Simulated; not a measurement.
# Ca2Tl6, a composed functional: a self-consistent calculation at fixed positions

Program: an electronic-structure code (development build), plane waves with its own PAW datasets. The cell is a slab in vacuum. It was generated, and needn't be a real material.

## Input

Lengths are in Å, energies in eV and positions fractional. Keys for the starting density, mixing and convergence are left out.

```yaml
crystal:
  lattice:
    - [4.865939, 0.0, 0.0]
    - [0.057176, 4.702771, 0.0]
    - [0.0, 0.0, 24.81699708]
  atoms:
    - { symbol: Ca, position: [0.971934, 0.000894, 0.46386543] }
    - { symbol: Ca, position: [0.918467, 0.91378, 0.65242417] }
    - { symbol: Tl, position: [0.527022, 0.49481, 0.4421518] }
    - { symbol: Tl, position: [0.424853, 0.521885, 0.65749281] }
    - { symbol: Tl, position: [0.962767, 0.485269, 0.34250719] }
    - { symbol: Tl, position: [0.925044, 0.510317, 0.55258653] }
    - { symbol: Tl, position: [0.421139, 0.000182, 0.35251109] }
    - { symbol: Tl, position: [0.454847, 0.952987, 0.55252936] }
kpoints:
  mp_grid: { grid: [4, 4, 1], shift: [0.5, 0.5, 0.0] }
magnetization:
  spin_polarized: false
scf:
  occupations: { method: fermi_dirac }
  lower_state_search: "off"
hamiltonian:
  pseudopotentials: { kind: paw }
  xc: { exchange: r2scan, correlation: pbesol }
efield:
  axis: 3
  dipole_correction: true
basis:
  ecutwfc: 500
```

## Result

- Free energy: -72487.9152 eV per cell, -9060.9894 eV per atom (its zero depends on the PAW datasets)
- Energy extrapolated to zero smearing: -72487.8300 eV per cell
- Valence electrons: 98
- k-points at the start of the run: 8
- Spin: not polarised

Electrons near each atom are the smooth valence density's integral over a sphere (radii in Å: Ca 1.40, Tl 1.40). The spheres may overlap, only waves up to 11 Å⁻¹ are summed, and the values aren't ionic charges.

| Atom | Electrons |
|---|---|
| Ca 1 | 8.38 |
| Ca 2 | 8.36 |
| Tl 3 | 11.30 |
| Tl 4 | 11.29 |
| Tl 5 | 11.21 |
| Tl 6 | 11.33 |
| Tl 7 | 11.23 |
| Tl 8 | 11.31 |

Long-wave Fourier components of the smooth valence density, as its integral over the cell times exp(-iG·r), in electrons:

| h k l | d, Å | Re | Im |
|---|---|---|---|
| 0 0 1 | 24.817 | -73.5 | -0.67 |
| 0 0 2 | 12.409 | 21.0 | 0.13 |
| 0 0 3 | 8.272 | 17.6 | 1.92 |
| 0 0 4 | 6.204 | -19.0 | -4.43 |
| 0 0 5 | 4.963 | -3.59 | 5.70 |
| 1 0 0 | 4.866 | -4.64 | 1.42 |
| 1 0 1 | 4.775 | 2.96 | -4.16 |
| 1 0 -1 | 4.775 | 4.34 | -0.93 |
| 0 1 0 | 4.703 | -6.29 | 7.36 |
| 0 1 1 | 4.620 | -2.71 | -6.38 |
| 0 1 -1 | 4.620 | 9.68 | -4.33 |
| 1 0 2 | 4.530 | -0.07 | 4.26 |
| 1 0 -2 | 4.530 | -2.20 | 5.08 |
| 0 1 2 | 4.397 | 9.73 | 1.38 |

This state isn't known to be the ground state.
